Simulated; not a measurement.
# Fe4Si4, a composed functional: a self-consistent calculation at fixed positions

Program: an electronic-structure code (development build), plane waves with its own PAW datasets. The cell is a known structure type with other elements put in, then strained and with its atoms displaced. It was generated, and needn't be a real material.

## Input

Lengths are in Å, energies in eV and positions fractional. Keys for the starting density, mixing and convergence are left out.

```yaml
crystal:
  lattice:
    - [5.745319, 0.021495, -0.067751]
    - [0.019904, 5.260299, 0.035779]
    - [-0.039968, 0.022793, 3.402289]
  atoms:
    - { symbol: Fe, position: [0.22447, 0.002408, 0.272425] }
    - { symbol: Fe, position: [0.826344, 0.991811, 0.748188] }
    - { symbol: Fe, position: [0.689596, 0.477491, 0.693516] }
    - { symbol: Fe, position: [0.322045, 0.519545, 0.25017] }
    - { symbol: Si, position: [0.564654, 0.218591, 0.243598] }
    - { symbol: Si, position: [0.433487, 0.779046, 0.71067] }
    - { symbol: Si, position: [0.078068, 0.304103, 0.743787] }
    - { symbol: Si, position: [0.920597, 0.666798, 0.218866] }
kpoints:
  mp_grid: { grid: [2, 2, 4], shift: [0, 0, 0] }
magnetization:
  spin_polarized: false
scf:
  occupations: { method: fermi_dirac }
hamiltonian:
  pseudopotentials: { kind: paw }
  xc:
    exchange: hjs_pbesol
    correlation: pbesol
    exx: { coeff: 0.158, omega: 0.159 }
basis:
  ecutwfc: 420
```

## Result

The hybrid ran on the mesh above. Its free energy and density were then corrected to a 3×4×5 mesh, by adding the change that a PBEsol run showed between the two meshes.

- Free energy: -20309.9279 eV per cell, -2538.7410 eV per atom (its zero depends on the PAW datasets)
- Valence electrons: 80
- k-points at the start of the run: 12
- Spin: not polarised

Electrons near each atom are the smooth valence density's integral over a sphere (radii in Å: Fe 1.40, Si 1.40). The spheres may overlap, only waves up to 11 Å⁻¹ are summed, and the values aren't ionic charges.

| Atom | Electrons |
|---|---|
| Fe 1 | 16.15 |
| Fe 2 | 15.99 |
| Fe 3 | 16.51 |
| Fe 4 | 16.48 |
| Si 5 | 3.95 |
| Si 6 | 3.96 |
| Si 7 | 3.66 |
| Si 8 | 3.58 |

Long-wave Fourier components of the smooth valence density, as its integral over the cell times exp(-iG·r), in electrons:

| h k l | d, Å | Re | Im |
|---|---|---|---|
| 1 0 0 | 5.744 | -2.95 | -1.03 |
| 0 1 0 | 5.260 | -1.02 | 0.05 |
| 1 1 0 | 3.894 | 18.8 | -1.72 |
| 1 -1 0 | 3.864 | 14.3 | -1.96 |
| 0 0 1 | 3.401 | -6.33 | -0.68 |
| 1 0 -1 | 2.958 | 41.3 | -6.54 |
| 1 0 1 | 2.897 | -37.8 | 2.59 |
| 0 1 1 | 2.874 | 4.05 | 1.44 |
| 2 0 0 | 2.872 | -29.8 | 6.85 |
| 0 1 -1 | 2.839 | 0.13 | -0.45 |
| 0 2 0 | 2.630 | 39.3 | 0.91 |
| 1 -1 -1 | 2.587 | 0.94 | 2.10 |
| 1 1 -1 | 2.569 | -1.66 | 2.65 |
| 1 1 1 | 2.554 | -2.81 | 6.90 |

This state isn't known to be the ground state.
